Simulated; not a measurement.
# Mn2V2Cl2, HSE06: a self-consistent calculation at fixed positions

Program: an electronic-structure code (development build), plane waves with its own PAW datasets. The cell is a known structure type with other elements put in, at an estimated volume. It was generated, and needn't be a real material.

## Input

Lengths are in Å, energies in eV and positions fractional. Keys for the starting density, mixing and convergence are left out.

```yaml
crystal:
  lattice:
    - [3.883322, 0.0, 0.0]
    - [0.0, 3.883322, 0.0]
    - [0.0, 0.0, 6.763991]
  atoms:
    - { symbol: Mn, position: [0.0, 0.5, 0.351] }
    - { symbol: Mn, position: [0.5, 0.0, 0.649] }
    - { symbol: V, position: [0.0, 0.0, 0.0] }
    - { symbol: V, position: [0.5, 0.5, 0.0] }
    - { symbol: Cl, position: [0.0, 0.5, 0.727] }
    - { symbol: Cl, position: [0.5, 0.0, 0.273] }
kpoints:
  mp_grid: { grid: [3, 3, 2], shift: [0, 0, 0] }
magnetization:
  spin_polarized: false
scf:
  occupations: { method: fermi_dirac, width: 0.0313 }
hamiltonian:
  pseudopotentials: { kind: paw }
  xc: hse06
basis:
  ecutwfc: 420
```

## Result

The hybrid ran on the mesh above. Its free energy and density were then corrected to a 5×5×3 mesh, by adding the change that a PBE run showed between the two meshes.

- Free energy: -15768.6799 eV per cell, -2628.1133 eV per atom (its zero depends on the PAW datasets)
- Valence electrons: 70
- k-points at the start of the run: 6
- Spin: not polarised

Electrons near each atom are the smooth valence density's integral over a sphere (radii in Å: Mn 1.40, V 1.40, Cl 1.28). The spheres may overlap, only waves up to 11 Å⁻¹ are summed, and the values aren't ionic charges.

| Atom | Electrons |
|---|---|
| Mn 1 | 14.04 |
| Mn 2 | 14.04 |
| V 3 | 11.98 |
| V 4 | 11.98 |
| Cl 5 | 6.30 |
| Cl 6 | 6.30 |

Long-wave Fourier components of the smooth valence density, as its integral over the cell times exp(-iG·r), in electrons:

| h k l | d, Å | Re | Im |
|---|---|---|---|
| 0 0 1 | 6.764 | 5.43 | 0.00 |
| 0 0 2 | 3.382 | 3.69 | 0.00 |
| 0 1 1 | 3.368 | 0.00 | 10.2 |
| 0 1 -1 | 3.368 | 0.00 | -10.2 |
| 1 0 1 | 3.368 | 0.00 | -10.2 |
| 1 0 -1 | 3.368 | 0.00 | 10.2 |
| 1 1 0 | 2.746 | -10.3 | 0.00 |
| 1 -1 0 | 2.746 | -10.3 | 0.00 |
| 0 1 2 | 2.550 | 0.00 | -16.1 |
| 0 1 -2 | 2.550 | 0.00 | 16.1 |
| 1 0 2 | 2.550 | 0.00 | 16.1 |
| 1 0 -2 | 2.550 | 0.00 | -16.1 |
| 1 1 1 | 2.544 | 26.3 | 0.00 |
| 1 1 -1 | 2.544 | 26.3 | 0.00 |

This state isn't known to be the ground state.
